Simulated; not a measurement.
# NiF6Pt, PBE +U: a self-consistent calculation at fixed positions

Program: an electronic-structure code (development build), plane waves with its own PAW datasets. The cell is a slab in vacuum. It was generated, and needn't be a real material.

## Input

Lengths are in Å, energies in eV and positions fractional. Keys for the starting density, mixing and convergence are left out.

```yaml
crystal:
  lattice:
    - [5.325383, 0.0, 0.0]
    - [-0.127592, 5.211551, 0.0]
    - [0.0, 0.0, 19.42941932]
  atoms:
    - { symbol: Ni, position: [0.630294, 0.342064, 0.46091603] }
    - { symbol: F, position: [0.849602, 0.002268, 0.43974893] }
    - { symbol: F, position: [0.11361, 0.965171, 0.55949297] }
    - { symbol: F, position: [0.955385, 0.538409, 0.48918839] }
    - { symbol: F, position: [0.44474, 0.630776, 0.48493389] }
    - { symbol: F, position: [0.626946, 0.197103, 0.56251909] }
    - { symbol: F, position: [0.333603, 0.129401, 0.43748091] }
    - { symbol: Pt, position: [0.139565, 0.832288, 0.45967586] }
kpoints:
  mp_grid: { grid: [4, 4, 1], shift: [0.5, 0.0, 0.0] }
magnetization:
  spin_polarized: true
scf:
  occupations: { method: fermi_dirac, width: 0.1079 }
hamiltonian:
  pseudopotentials: { kind: paw }
  xc: pbe
  hubbard: { projectors: atomic, sites: [{ species: Ni, l: d, u_eff: 6.1 }] }
efield:
  axis: 3
  dipole_correction: true
basis:
  ecutwfc: 420
```

## Result

- Free energy: -23202.7978 eV per cell, -2900.3497 eV per atom (its zero depends on the PAW datasets)
- Energy extrapolated to zero smearing: -23202.7006 eV per cell
- Valence electrons: 78
- k-points at the start of the run: 8
- Spin: collinear
- Total spin moment of the cell: about 1.9 μB

Electrons near each atom are the smooth valence density's integral over a sphere (radii in Å: Ni 1.38, F 0.96, Pt 1.40). The spheres may overlap, only waves up to 11 Å⁻¹ are summed, and the values aren't ionic charges. The spin moments are the program's own, from other spheres that don't overlap.

| Atom | Electrons | Spin moment, μB |
|---|---|---|
| Ni 1 | 17.27 | 1.66 |
| F 2 | 6.77 | 0.01 |
| F 3 | 6.50 | -0.14 |
| F 4 | 6.73 | 0.01 |
| F 5 | 6.72 | 0.02 |
| F 6 | 6.47 | 0.45 |
| F 7 | 6.77 | 0.02 |
| Pt 8 | 17.50 | -0.13 |

Eigenvalues of the Hubbard occupation matrices (spin up; spin down):

- Ni 1 3d: 0.99 1.00 1.00 1.00 1.00; 0.15 0.16 1.00 1.00 1.00

Long-wave Fourier components of the smooth valence density, as its integral over the cell times exp(-iG·r), in electrons:

| h k l | d, Å | Re | Im |
|---|---|---|---|
| 0 0 1 | 19.429 | -74.1 | -9.73 |
| 0 0 2 | 9.715 | 63.2 | 18.4 |
| 0 0 3 | 6.476 | -47.3 | -25.0 |
| 1 0 0 | 5.324 | -0.43 | -0.09 |
| 0 1 0 | 5.212 | 7.32 | -3.79 |
| 1 0 1 | 5.135 | -0.12 | 0.31 |
| 1 0 -1 | 5.135 | 1.03 | -0.28 |
| 0 1 1 | 5.034 | -5.39 | 3.21 |
| 0 1 -1 | 5.034 | -6.38 | 3.05 |
| 0 0 4 | 4.857 | 29.1 | 29.2 |
| 1 0 2 | 4.669 | 0.40 | -0.50 |
| 1 0 -2 | 4.669 | -1.41 | 0.87 |
| 0 1 2 | 4.593 | 1.05 | -1.67 |
| 0 1 -2 | 4.593 | 2.78 | -0.90 |

This state isn't known to be the ground state.
